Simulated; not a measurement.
# Rh4O8Mg2, PBE: a self-consistent calculation at fixed positions

Program: an electronic-structure code (development build), plane waves with its own PAW datasets. The cell is a slab in vacuum. It was generated, and needn't be a real material.

## Input

Lengths are in Å, energies in eV and positions fractional. Keys for the starting density, mixing and convergence are left out.

```yaml
crystal:
  lattice:
    - [5.997016, 0.0, 0.0]
    - [2.992136, 5.118725, 0.0]
    - [0.0, 0.0, 20.8094672]
  atoms:
    - { symbol: Rh, position: [0.671864, 0.654108, 0.4156965] }
    - { symbol: Rh, position: [0.156827, 0.673301, 0.41065284] }
    - { symbol: Rh, position: [0.815673, 0.827932, 0.52807825] }
    - { symbol: Rh, position: [0.663296, 0.16163, 0.40846793] }
    - { symbol: O, position: [0.671174, 0.661951, 0.58748016] }
    - { symbol: O, position: [0.518461, 0.978919, 0.4644408] }
    - { symbol: O, position: [0.500049, 0.490072, 0.46498035] }
    - { symbol: O, position: [0.989853, 0.508316, 0.47079168] }
    - { symbol: O, position: [0.148177, 0.662056, 0.58791779] }
    - { symbol: O, position: [0.975352, 0.9968, 0.46757054] }
    - { symbol: O, position: [0.677499, 0.138347, 0.5871218] }
    - { symbol: O, position: [0.157223, 0.163314, 0.59153207] }
    - { symbol: Mg, position: [0.167052, 0.159205, 0.49779446] }
    - { symbol: Mg, position: [0.48649, 0.505366, 0.55401972] }
kpoints:
  mp_grid: { grid: [4, 4, 1], shift: [0.5, 0.0, 0.0] }
magnetization:
  spin_polarized: false
scf:
  occupations: { method: methfessel_paxton, width: 0.0366 }
  lower_state_search: "off"
hamiltonian:
  pseudopotentials: { kind: paw }
  xc: pbe
efield:
  axis: 3
  dipole_correction: true
  amplitude: 0.161
basis:
  ecutwfc: 420
```

## Result

- Free energy: -33980.9277 eV per cell, -2427.2091 eV per atom (its zero depends on the PAW datasets)
- Energy extrapolated to zero smearing: -33980.9274 eV per cell
- Valence electrons: 136
- k-points at the start of the run: 8
- Spin: not polarised

Electrons near each atom are the smooth valence density's integral over a sphere (radii in Å: Rh 1.40, O 0.95, Mg 1.40). The spheres may overlap, only waves up to 11 Å⁻¹ are summed, and the values aren't ionic charges.

| Atom | Electrons |
|---|---|
| Rh 1 | 16.36 |
| Rh 2 | 16.10 |
| Rh 3 | 16.45 |
| Rh 4 | 16.20 |
| O 5 | 5.44 |
| O 6 | 5.72 |
| O 7 | 5.69 |
| O 8 | 5.70 |
| O 9 | 5.40 |
| O 10 | 5.67 |
| O 11 | 5.41 |
| O 12 | 5.24 |
| Mg 13 | 10.05 |
| Mg 14 | 10.18 |

Long-wave Fourier components of the smooth valence density, as its integral over the cell times exp(-iG·r), in electrons:

| h k l | d, Å | Re | Im |
|---|---|---|---|
| 0 0 1 | 20.809 | -122 | -12.7 |
| 0 0 2 | 10.405 | 85.3 | 20.6 |
| 0 0 3 | 6.936 | -38.6 | -21.3 |
| 0 0 4 | 5.202 | -3.51 | 15.8 |
| 1 0 0 | 5.177 | -3.43 | 20.3 |
| 1 1 0 | 5.172 | 1.61 | 18.0 |
| 0 1 0 | 5.119 | -3.80 | 19.1 |
| 1 0 1 | 5.024 | 7.00 | -15.6 |
| 1 0 -1 | 5.024 | -2.30 | -20.4 |
| 1 1 1 | 5.019 | 4.82 | -18.5 |
| 1 1 -1 | 5.019 | -5.34 | -12.3 |
| 0 1 1 | 4.971 | 6.41 | -15.0 |
| 0 1 -1 | 4.971 | -1.06 | -19.0 |
| 1 0 2 | 4.635 | -6.55 | 8.19 |

This state isn't known to be the ground state.
